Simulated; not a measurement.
# C2, PBEsol: a self-consistent calculation at fixed positions

Program: an electronic-structure code (development build), plane waves with its own PAW datasets. The system is an isolated atom, molecule or cluster in a periodic box.

## Input

Lengths are in Å, energies in eV and positions fractional. Keys for the starting density, mixing and convergence are left out.

```yaml
crystal:
  lattice:
    - [9.954886, 0.0, 0.0]
    - [0.0, 10.929782, 0.0]
    - [0.0, 0.0, 10.380179]
  atoms:
    - { symbol: C, position: [0.499146597, 0.543597608, 0.535521278], spin: 2.0 }
    - { symbol: C, position: [0.500853403, 0.456402392, 0.464478722], spin: 2.0 }
kpoints:
  mp_grid: { grid: [1, 1, 1], shift: [0.0, 0.0, 0.0] }
magnetization:
  spin_polarized: true
scf:
  occupations: { method: gaussian, width: 0.0154 }
hamiltonian:
  pseudopotentials: { kind: paw }
  xc: pbesol
basis:
  ecutwfc: 420
```

## Result

- Free energy: -483.5810 eV per cell, -241.7905 eV per atom (its zero depends on the PAW datasets)
- Energy extrapolated to zero smearing: -483.5810 eV per cell
- Valence electrons: 8
- k-points at the start of the run: 1 (the crystal's symmetry wasn't imposed)
- Spin: collinear, with every site's spin moment under 0.01 μB

Electrons near each atom are the smooth valence density's integral over a sphere (radii in Å: C 1.06). The spheres may overlap, only waves up to 11 Å⁻¹ are summed, and the values aren't ionic charges.

| Atom | Electrons |
|---|---|
| C 1 | 3.97 |
| C 2 | 3.97 |

Long-wave Fourier components of the smooth valence density, as its integral over the cell times exp(-iG·r), in electrons:

| h k l | d, Å | Re | Im |
|---|---|---|---|
| 0 1 0 | 10.930 | -7.35 | 0.00 |
| 0 0 1 | 10.380 | -7.40 | 0.00 |
| 1 0 0 | 9.955 | -7.56 | 0.00 |
| 0 1 1 | 7.527 | 6.41 | 0.00 |
| 0 1 -1 | 7.527 | 7.19 | 0.00 |
| 1 1 0 | 7.360 | 6.96 | 0.00 |
| 1 -1 0 | 7.360 | 6.94 | 0.00 |
| 1 0 1 | 7.185 | 7.00 | 0.00 |
| 1 0 -1 | 7.185 | 6.98 | 0.00 |
| 1 1 1 | 6.004 | -6.09 | 0.00 |
| 1 1 -1 | 6.004 | -6.81 | 0.00 |
| 1 -1 1 | 6.004 | -6.80 | 0.00 |
| 1 -1 -1 | 6.004 | -6.06 | 0.00 |
| 0 2 0 | 5.465 | 5.70 | 0.00 |

A later search on this cell and these settings reached a state 4.0 meV per atom lower, so the state above isn't the ground state.
